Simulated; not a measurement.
# Ge2Al2Nd, a composed functional: a self-consistent calculation at fixed positions

Program: an electronic-structure code (development build), plane waves with its own PAW datasets. The cell is strained, with displaced atoms. It was generated, and needn't be a real material.

## Input

Lengths are in Å, energies in eV and positions fractional. Keys for the starting density, mixing and convergence are left out.

```yaml
crystal:
  lattice:
    - [2.134813, 3.618044, -0.076965]
    - [-2.152687, 3.628363, -0.051415]
    - [-0.040889, -0.11862, 6.725612]
  atoms:
    - { symbol: Ge, position: [0.328064, 0.363035, 0.272809] }
    - { symbol: Ge, position: [0.668962, 0.660511, 0.721654] }
    - { symbol: Al, position: [0.322766, 0.322634, 0.638916] }
    - { symbol: Al, position: [0.684785, 0.659207, 0.342718] }
    - { symbol: Nd, position: [0.011106, 0.976185, 0.000109] }
kpoints:
  mp_grid: { grid: [5, 5, 3], shift: [0.5, 0.5, 0.5] }
magnetization:
  spin_polarized: false
scf:
  occupations: { method: fermi_dirac }
  lower_state_search: "off"
hamiltonian:
  pseudopotentials: { kind: paw }
  xc:
    exchange: { pbe: { weight: 1.0, kappa: 0.975, mu: 0.1444 } }
    correlation: { pbe: { weight: 1.0, beta: 0.0306 } }
basis:
  ecutwfc: 420
```

## Result

- Free energy: -16876.3480 eV per cell, -3375.2696 eV per atom (its zero depends on the PAW datasets)
- Energy extrapolated to zero smearing: -16876.0226 eV per cell
- Valence electrons: 48
- k-points at the start of the run: 38
- Spin: not polarised

Electrons near each atom are the smooth valence density's integral over a sphere (radii in Å: Ge 1.40, Al 1.40, Nd 1.40). The spheres may overlap, only waves up to 11 Å⁻¹ are summed, and the values aren't ionic charges.

| Atom | Electrons |
|---|---|
| Ge 1 | 13.34 |
| Ge 2 | 13.27 |
| Al 3 | 2.25 |
| Al 4 | 2.26 |
| Nd 5 | 11.59 |

Long-wave Fourier components of the smooth valence density, as its integral over the cell times exp(-iG·r), in electrons:

| h k l | d, Å | Re | Im |
|---|---|---|---|
| 0 0 1 | 6.722 | 5.03 | -0.23 |
| 0 1 0 | 3.698 | -5.71 | 2.15 |
| 1 0 0 | 3.681 | -3.02 | -0.66 |
| 1 1 0 | 3.622 | -2.11 | 1.21 |
| 0 0 2 | 3.361 | -12.6 | -0.76 |
| 1 0 -1 | 3.268 | 25.8 | -0.59 |
| 0 1 -1 | 3.250 | 24.6 | -0.56 |
| 1 1 -1 | 3.236 | -8.34 | 1.93 |
| 0 1 1 | 3.230 | -5.80 | 2.03 |
| 1 0 1 | 3.191 | -7.68 | -0.88 |
| 1 1 1 | 3.142 | 25.7 | -0.41 |
| 1 0 -2 | 2.518 | 8.43 | -0.46 |
| 1 1 -2 | 2.508 | 16.7 | -0.77 |
| 0 1 -2 | 2.497 | 10.5 | 0.15 |

This state isn't known to be the ground state.
